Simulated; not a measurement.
# Ag6Se4Rb2, PBE: a self-consistent calculation at fixed positions

Program: an electronic-structure code (development build), plane waves with its own PAW datasets. The cell is strained, with displaced atoms. It was generated, and needn't be a real material.

## Input

Lengths are in Å, energies in eV and positions fractional. Keys for the starting density, mixing and convergence are left out.

```yaml
crystal:
  lattice:
    - [-0.099986, 4.244923, -0.138562]
    - [8.627569, -2.311384, 0.110586]
    - [3.657832, 0.173023, -8.509869]
  atoms:
    - { symbol: Ag, position: [0.040418, 0.095639, 0.61362] }
    - { symbol: Ag, position: [0.947415, 0.879189, 0.403265] }
    - { symbol: Se, position: [0.547223, 0.029285, 0.781304] }
    - { symbol: Se, position: [0.511867, 0.969185, 0.227827] }
    - { symbol: Ag, position: [0.549203, 0.165769, 0.376884] }
    - { symbol: Ag, position: [0.396111, 0.813106, 0.642329] }
    - { symbol: Ag, position: [0.663946, 0.378995, 0.558181] }
    - { symbol: Ag, position: [0.307365, 0.62303, 0.431058] }
    - { symbol: Se, position: [0.200097, 0.400188, 0.303079] }
    - { symbol: Se, position: [0.810511, 0.602705, 0.694316] }
    - { symbol: Rb, position: [0.112229, 0.25369, 0.954482] }
    - { symbol: Rb, position: [0.883758, 0.732077, 0.047487] }
kpoints:
  mp_grid: { grid: [5, 3, 2], shift: [0.5, 0.0, 0.5] }
magnetization:
  spin_polarized: false
scf:
  occupations: { method: fermi_dirac }
  lower_state_search: "off"
hamiltonian:
  pseudopotentials: { kind: paw }
  xc: pbe
basis:
  ecutwfc: 420
```

## Result

- Free energy: -73958.8895 eV per cell, -6163.2408 eV per atom (its zero depends on the PAW datasets)
- Energy extrapolated to zero smearing: -73958.8866 eV per cell
- Valence electrons: 196
- k-points at the start of the run: 15
- Spin: not polarised

Electrons near each atom are the smooth valence density's integral over a sphere (radii in Å: Ag 1.40, Se 1.40, Rb 1.40). The spheres may overlap, only waves up to 11 Å⁻¹ are summed, and the values aren't ionic charges.

| Atom | Electrons |
|---|---|
| Ag 1 | 18.13 |
| Ag 2 | 18.09 |
| Se 3 | 15.10 |
| Se 4 | 15.06 |
| Ag 5 | 18.03 |
| Ag 6 | 18.06 |
| Ag 7 | 17.97 |
| Ag 8 | 18.00 |
| Se 9 | 14.91 |
| Se 10 | 14.97 |
| Rb 11 | 7.46 |
| Rb 12 | 7.46 |

Long-wave Fourier components of the smooth valence density, as its integral over the cell times exp(-iG·r), in electrons:

| h k l | d, Å | Re | Im |
|---|---|---|---|
| 0 0 1 | 8.515 | -75.3 | 1.51 |
| 0 1 0 | 7.883 | 22.1 | 3.71 |
| 0 1 1 | 7.414 | -3.88 | 0.39 |
| 0 1 -1 | 4.904 | 10.1 | -3.91 |
| 0 1 2 | 4.570 | -8.19 | -1.40 |
| 0 2 1 | 4.273 | 17.5 | -0.74 |
| 0 0 2 | 4.257 | -9.44 | 1.97 |
| 1 -1 0 | 4.160 | -16.7 | -0.14 |
| 1 0 0 | 4.024 | -18.3 | -0.11 |
| 0 2 0 | 3.942 | 9.76 | -2.28 |
| 1 0 1 | 3.885 | -10.1 | 5.68 |
| 1 -1 -1 | 3.802 | -11.0 | 5.95 |
| 0 2 2 | 3.707 | -28.2 | 0.33 |
| 1 -1 1 | 3.677 | 15.5 | 5.18 |

This state isn't known to be the ground state.
